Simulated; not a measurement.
# Ag5Ba2LaS6, r2SCAN: a self-consistent calculation at fixed positions

Program: an electronic-structure code (development build), plane waves with its own PAW datasets. The cell is a known structure type with other elements put in, at an estimated volume, with no exact symmetry. It was generated, and needn't be a real material.

## Input

Lengths are in Å, energies in eV and positions fractional. Keys for the starting density, mixing and convergence are left out.

```yaml
crystal:
  lattice:
    - [0.03594296, 4.21909337, -0.01092843]
    - [7.15423287, -2.05043908, -0.06482113]
    - [1.08258648, 0.03686437, -11.4144477]
  atoms:
    - { symbol: Ag, position: [0.014337, 0.058103, 0.753957] }
    - { symbol: Ag, position: [0.970285, 0.952714, 0.247084] }
    - { symbol: Ag, position: [0.983417, 0.012742, 0.994838] }
    - { symbol: Ba, position: [0.241238, 0.520863, 0.303417] }
    - { symbol: Ba, position: [0.787832, 0.459473, 0.705047] }
    - { symbol: La, position: [0.500385, 0.004911, 0.488376] }
    - { symbol: S, position: [0.170908, 0.346944, 0.897946] }
    - { symbol: S, position: [0.839664, 0.674879, 0.093601] }
    - { symbol: S, position: [0.114898, 0.272689, 0.544617] }
    - { symbol: S, position: [0.870997, 0.732621, 0.44019] }
    - { symbol: Ag, position: [0.364402, 0.686018, 0.980064] }
    - { symbol: Ag, position: [0.700375, 0.288967, 0.052939] }
    - { symbol: S, position: [0.41834, 0.815496, 0.743436] }
    - { symbol: S, position: [0.597484, 0.168345, 0.262864] }
kpoints:
  mp_grid: { grid: [5, 3, 2], shift: [0.5, 0.0, 0.0] }
magnetization:
  spin_polarized: false
scf:
  occupations: { method: gaussian, width: 0.2437 }
  lower_state_search: "off"
hamiltonian:
  pseudopotentials: { kind: paw }
  xc: r2scan
basis:
  ecutwfc: 500
```

## Result

- Free energy: -61664.7788 eV per cell, -4404.6271 eV per atom (its zero depends on the PAW datasets)
- Energy extrapolated to zero smearing: -61664.7788 eV per cell
- Valence electrons: 162
- k-points at the start of the run: 16
- Spin: not polarised

Electrons near each atom are the smooth valence density's integral over a sphere (radii in Å: Ag 1.40, Ba 1.40, La 1.40, S 1.32). The spheres may overlap, only waves up to 11 Å⁻¹ are summed, and the values aren't ionic charges.

| Atom | Electrons |
|---|---|
| Ag 1 | 17.97 |
| Ag 2 | 18.04 |
| Ag 3 | 18.03 |
| Ba 4 | 7.35 |
| Ba 5 | 7.36 |
| La 6 | 8.13 |
| S 7 | 5.34 |
| S 8 | 5.38 |
| S 9 | 5.39 |
| S 10 | 5.39 |
| Ag 11 | 18.06 |
| Ag 12 | 18.00 |
| S 13 | 5.25 |
| S 14 | 5.41 |

Long-wave Fourier components of the smooth valence density, as the integral over the cell of the density times exp(-iG·r), in electrons:

| h k l | d, Å | Re | Im |
|---|---|---|---|
| 0 0 1 | 11.403 | 37.1 | -3.90 |
| 0 1 0 | 7.133 | 30.8 | -3.93 |
| 0 1 1 | 6.352 | 5.67 | -1.06 |
| 0 1 -1 | 5.783 | -5.25 | 0.40 |
| 0 0 2 | 5.702 | 10.3 | -1.81 |
| 0 1 2 | 4.699 | -24.2 | 4.04 |
| 0 1 -2 | 4.243 | -2.54 | -0.17 |
| 1 0 0 | 4.063 | 28.7 | 6.33 |
| 1 -1 0 | 4.028 | 17.1 | 12.2 |
| 1 0 1 | 3.870 | 14.9 | 5.59 |
| 1 -1 -1 | 3.828 | 13.1 | 5.69 |
| 0 0 3 | 3.801 | 31.6 | -8.20 |
| 1 0 -1 | 3.787 | -5.24 | 2.00 |
| 1 -1 1 | 3.769 | -8.19 | 10.2 |

This state isn't known to be the ground state.
